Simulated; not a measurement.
# CaSc3, PBE0: a self-consistent calculation at fixed positions

Program: an electronic-structure code (development build), plane waves with its own PAW datasets. The cell is a known structure type with other elements put in, then strained and with its atoms displaced. It was generated, and needn't be a real material.

## Input

Lengths are in Å, energies in eV and positions fractional. Keys for the starting density, mixing and convergence are left out.

```yaml
crystal:
  lattice:
    - [4.459985, -0.01015, -0.008154]
    - [-0.01015, 4.448569, -0.025431]
    - [-0.008154, -0.025431, 4.472747]
  atoms:
    - { symbol: Ca, position: [0.99715, 0.009933, 0.013759] }
    - { symbol: Sc, position: [0.011479, 0.483701, 0.520969] }
    - { symbol: Sc, position: [0.495402, 0.005143, 0.503512] }
    - { symbol: Sc, position: [0.501368, 0.498193, 0.003303] }
kpoints:
  mp_grid: { grid: [3, 3, 3], shift: [0, 0, 0] }
magnetization:
  spin_polarized: false
scf:
  occupations: { method: fermi_dirac, width: 0.0515 }
hamiltonian:
  pseudopotentials: { kind: paw }
  xc: pbe0
basis:
  ecutwfc: 420
```

## Result

The hybrid ran on the mesh above. Its free energy and density were then corrected to a 4×4×4 mesh, by adding the change that a PBE run showed between the two meshes.

- Free energy: -8223.7411 eV per cell, -2055.9353 eV per atom (its zero depends on the PAW datasets)
- Valence electrons: 43
- k-points at the start of the run: 14
- Spin: not polarised

Electrons near each atom are the smooth valence density's integral over a sphere (radii in Å: Ca 1.40, Sc 1.40). The spheres may overlap, only waves up to 11 Å⁻¹ are summed, and the values aren't ionic charges.

| Atom | Electrons |
|---|---|
| Ca 1 | 8.73 |
| Sc 2 | 9.58 |
| Sc 3 | 9.57 |
| Sc 4 | 9.57 |

Long-wave Fourier components of the smooth valence density, as its integral over the cell times exp(-iG·r), in electrons:

| h k l | d, Å | Re | Im |
|---|---|---|---|
| 0 0 1 | 4.473 | -0.86 | 0.47 |
| 1 0 0 | 4.460 | -0.92 | -0.65 |
| 0 1 0 | 4.448 | -0.88 | -1.70 |
| 0 1 -1 | 3.172 | -0.80 | 1.49 |
| 1 0 -1 | 3.164 | -0.66 | 0.46 |
| 1 -1 0 | 3.157 | -0.53 | 1.03 |
| 1 0 1 | 3.152 | -0.50 | 1.13 |
| 1 1 0 | 3.142 | -0.63 | -0.39 |
| 0 1 1 | 3.136 | -0.68 | -0.61 |
| 1 -1 1 | 2.586 | 20.8 | -1.68 |
| 1 1 -1 | 2.584 | 21.0 | 1.31 |
| 1 -1 -1 | 2.572 | 20.9 | 1.02 |
| 1 1 1 | 2.558 | 20.8 | -1.40 |
| 0 0 2 | 2.236 | 18.1 | -2.37 |

This state isn't known to be the ground state.
